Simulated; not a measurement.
# In5YbRh, PBE: a self-consistent calculation at fixed positions

Program: an electronic-structure code (development build), plane waves with its own PAW datasets. The cell matches entry 1536989 of the Crystallography Open Database, at 0.977 times its volume per atom.

## Input

Lengths are in Å, energies in eV and positions fractional. Keys for the starting density, mixing and convergence are left out.

```yaml
crystal:
  lattice:
    - [4.56013528, 0.0, 0.0]
    - [0.0, 4.56013528, 0.0]
    - [0.0, 0.0, 7.38521213]
  atoms:
    - { symbol: In, position: [0.5, 0.5, 0.0] }
    - { symbol: Yb, position: [0.0, 0.0, 0.0] }
    - { symbol: Rh, position: [0.0, 0.0, 0.5] }
    - { symbol: In, position: [0.5, 0.0, 0.30078] }
    - { symbol: In, position: [0.0, 0.5, 0.30078] }
    - { symbol: In, position: [0.5, 0.0, 0.69922] }
    - { symbol: In, position: [0.0, 0.5, 0.69922] }
kpoints:
  mp_grid: { grid: [4, 4, 3], shift: [0.0, 0.0, 0.0] }
magnetization:
  spin_polarized: true
scf:
  occupations: { method: methfessel_paxton, width: 0.0839 }
hamiltonian:
  pseudopotentials: { kind: paw }
  xc: pbe
basis:
  ecutwfc: 420
```

## Result

- Free energy: -48189.5870 eV per cell, -6884.2267 eV per atom (its zero depends on the PAW datasets)
- Energy extrapolated to zero smearing: -48189.5872 eV per cell
- Valence electrons: 106
- k-points at the start of the run: 12
- Spin: collinear, with every site's spin moment under 0.01 μB

Electrons near each atom are the smooth valence density's integral over a sphere (radii in Å: In 1.40, Yb 1.40, Rh 1.40). The spheres may overlap, only waves up to 11 Å⁻¹ are summed, and the values aren't ionic charges.

| Atom | Electrons |
|---|---|
| In 1 | 11.53 |
| Yb 2 | 22.13 |
| Rh 3 | 16.42 |
| In 4 | 11.57 |
| In 5 | 11.57 |
| In 6 | 11.57 |
| In 7 | 11.57 |

Long-wave Fourier components of the smooth valence density, as its integral over the cell times exp(-iG·r), in electrons:

| h k l | d, Å | Re | Im |
|---|---|---|---|
| 0 0 1 | 7.385 | 3.55 | 0.00 |
| 0 1 0 | 4.560 | 23.8 | 0.00 |
| 1 0 0 | 4.560 | 23.8 | 0.00 |
| 0 1 1 | 3.880 | -3.33 | 0.00 |
| 0 1 -1 | 3.880 | -3.33 | 0.00 |
| 1 0 1 | 3.880 | -3.33 | 0.00 |
| 1 0 -1 | 3.880 | -3.33 | 0.00 |
| 0 0 2 | 3.693 | 11.2 | 0.00 |
| 1 1 0 | 3.224 | 4.37 | 0.00 |
| 1 -1 0 | 3.224 | 4.37 | 0.00 |
| 1 1 1 | 2.955 | 22.4 | 0.00 |
| 1 1 -1 | 2.955 | 22.4 | 0.00 |
| 1 -1 1 | 2.955 | 22.4 | 0.00 |
| 1 -1 -1 | 2.955 | 22.4 | 0.00 |

This state isn't known to be the ground state.
